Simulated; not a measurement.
# Au3Ta3Ge3, PBE: a self-consistent calculation at fixed positions

Program: an electronic-structure code (development build), plane waves with its own PAW datasets. The cell is a known structure type with other elements put in, then strained and with its atoms displaced. It was generated, and needn't be a real material.

## Input

Lengths are in Å, energies in eV and positions fractional. Keys for the starting density, mixing and convergence are left out.

```yaml
crystal:
  lattice:
    - [6.941737, -0.037057, 0.004136]
    - [-3.502961, 5.980957, -0.056315]
    - [0.002317, -0.035098, 3.922051]
  atoms:
    - { symbol: Au, position: [0.254265, 0.964772, 0.525479] }
    - { symbol: Au, position: [0.731985, 0.719819, 0.510961] }
    - { symbol: Au, position: [0.963947, 0.238198, 0.54579] }
    - { symbol: Ta, position: [0.601229, 0.008697, 0.947071] }
    - { symbol: Ta, position: [0.416335, 0.429605, 0.992864] }
    - { symbol: Ta, position: [0.02849, 0.631562, 0.938219] }
    - { symbol: Ge, position: [0.333991, 0.659033, 0.524174] }
    - { symbol: Ge, position: [0.644494, 0.33139, 0.523572] }
    - { symbol: Ge, position: [0.957087, 0.957015, 0.054366] }
kpoints:
  mp_grid: { grid: [3, 3, 5], shift: [0.5, 0.0, 0.5] }
magnetization:
  spin_polarized: false
scf:
  occupations: { method: fermi_dirac, width: 0.0279 }
  lower_state_search: "off"
hamiltonian:
  pseudopotentials: { kind: paw }
  xc: pbe
basis:
  ecutwfc: 420
```

## Result

- Free energy: -82126.4980 eV per cell, -9125.1664 eV per atom (its zero depends on the PAW datasets)
- Energy extrapolated to zero smearing: -82126.4883 eV per cell
- Valence electrons: 138
- k-points at the start of the run: 23
- Spin: not polarised

Electrons near each atom are the smooth valence density's integral over a sphere (radii in Å: Au 1.40, Ta 1.40, Ge 1.40). The spheres may overlap, only waves up to 11 Å⁻¹ are summed, and the values aren't ionic charges.

| Atom | Electrons |
|---|---|
| Au 1 | 18.10 |
| Au 2 | 18.20 |
| Au 3 | 17.97 |
| Ta 4 | 11.07 |
| Ta 5 | 10.98 |
| Ta 6 | 11.14 |
| Ge 7 | 13.36 |
| Ge 8 | 13.27 |
| Ge 9 | 13.28 |

Long-wave Fourier components of the smooth valence density, as its integral over the cell times exp(-iG·r), in electrons:

| h k l | d, Å | Re | Im |
|---|---|---|---|
| 1 -1 0 | 6.027 | 5.14 | -1.03 |
| 1 0 0 | 5.971 | 4.63 | 5.08 |
| 0 1 0 | 5.961 | 7.27 | 9.05 |
| 0 0 1 | 3.922 | -28.7 | 13.3 |
| 2 -1 0 | 3.471 | 2.20 | 18.9 |
| 1 -2 0 | 3.465 | -4.64 | -14.0 |
| 1 1 0 | 3.433 | 18.1 | -4.31 |
| 0 1 -1 | 3.304 | 3.30 | 3.95 |
| 1 -1 1 | 3.302 | 5.37 | -7.09 |
| 1 0 -1 | 3.290 | 4.67 | 0.94 |
| 1 -1 -1 | 3.272 | 7.74 | 10.4 |
| 1 0 1 | 3.266 | 6.02 | -1.30 |
| 0 1 1 | 3.249 | 6.21 | -1.16 |
| 2 -2 0 | 3.014 | -2.07 | 0.69 |

This state isn't known to be the ground state.
